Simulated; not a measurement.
# Zn2Pd2, RPBE: a self-consistent calculation at fixed positions

Program: an electronic-structure code (development build), plane waves with its own PAW datasets. The cell is strained, with displaced atoms. It was generated, and needn't be a real material.

## Input

Lengths are in Å, energies in eV and positions fractional. Keys for the starting density, mixing and convergence are left out.

```yaml
crystal:
  lattice:
    - [4.201878, -0.010613, 0.057068]
    - [-0.010613, 3.969177, -0.014785]
    - [0.046573, -0.012066, 3.333279]
  atoms:
    - { symbol: Zn, position: [0.969505, 0.503421, 0.444896] }
    - { symbol: Zn, position: [0.495176, 0.986964, 0.491886] }
    - { symbol: Pd, position: [0.006907, 0.967221, 0.012938], spin: 1, spin_axis: [0.99173, -0.115, -0.05703] }
    - { symbol: Pd, position: [0.469208, 0.516728, 0.008094], spin: 1, spin_axis: [-0.02607, -0.19488, -0.98048] }
kpoints:
  mp_grid: { grid: [4, 5, 5], shift: [0.0, 0.5, 0.5] }
magnetization:
  noncollinear: true
  spin_orbit: false
scf:
  occupations: { method: fermi_dirac }
hamiltonian:
  pseudopotentials: { kind: paw }
  xc: rpbe
basis:
  ecutwfc: 420
```

## Result

- Free energy: -20611.6014 eV per cell, -5152.9003 eV per atom (its zero depends on the PAW datasets)
- Energy extrapolated to zero smearing: -20611.5779 eV per cell
- Valence electrons: 60
- k-points at the start of the run: 51
- Spin: spinor wavefunctions, with every site's spin moment under 0.01 μB

Electrons near each atom are the smooth valence density's integral over a sphere (radii in Å: Zn 1.40, Pd 1.40). The spheres may overlap, only waves up to 11 Å⁻¹ are summed, and the values aren't ionic charges.

| Atom | Electrons |
|---|---|
| Zn 1 | 11.58 |
| Zn 2 | 11.50 |
| Pd 3 | 17.51 |
| Pd 4 | 17.51 |

Long-wave Fourier components of the smooth valence density, as its integral over the cell times exp(-iG·r), in electrons:

| h k l | d, Å | Re | Im |
|---|---|---|---|
| 1 0 0 | 4.201 | 0.08 | -1.80 |
| 0 1 0 | 3.969 | -0.25 | 5.32 |
| 0 0 1 | 3.332 | 7.87 | -5.18 |
| 1 -1 0 | 2.892 | 5.46 | -0.79 |
| 1 1 0 | 2.878 | 6.04 | 0.50 |
| 1 0 1 | 2.646 | 1.10 | -6.16 |
| 1 0 -1 | 2.576 | 0.39 | -1.03 |
| 0 1 -1 | 2.561 | -0.92 | 0.41 |
| 0 1 1 | 2.543 | -0.28 | 4.23 |
| 1 -1 1 | 2.211 | 29.0 | 2.97 |
| 1 1 1 | 2.193 | 29.5 | 5.49 |
| 1 1 -1 | 2.163 | 29.6 | 2.37 |
| 1 -1 -1 | 2.159 | 29.3 | -0.15 |
| 2 0 0 | 2.100 | 28.1 | 5.19 |

This state isn't known to be the ground state.
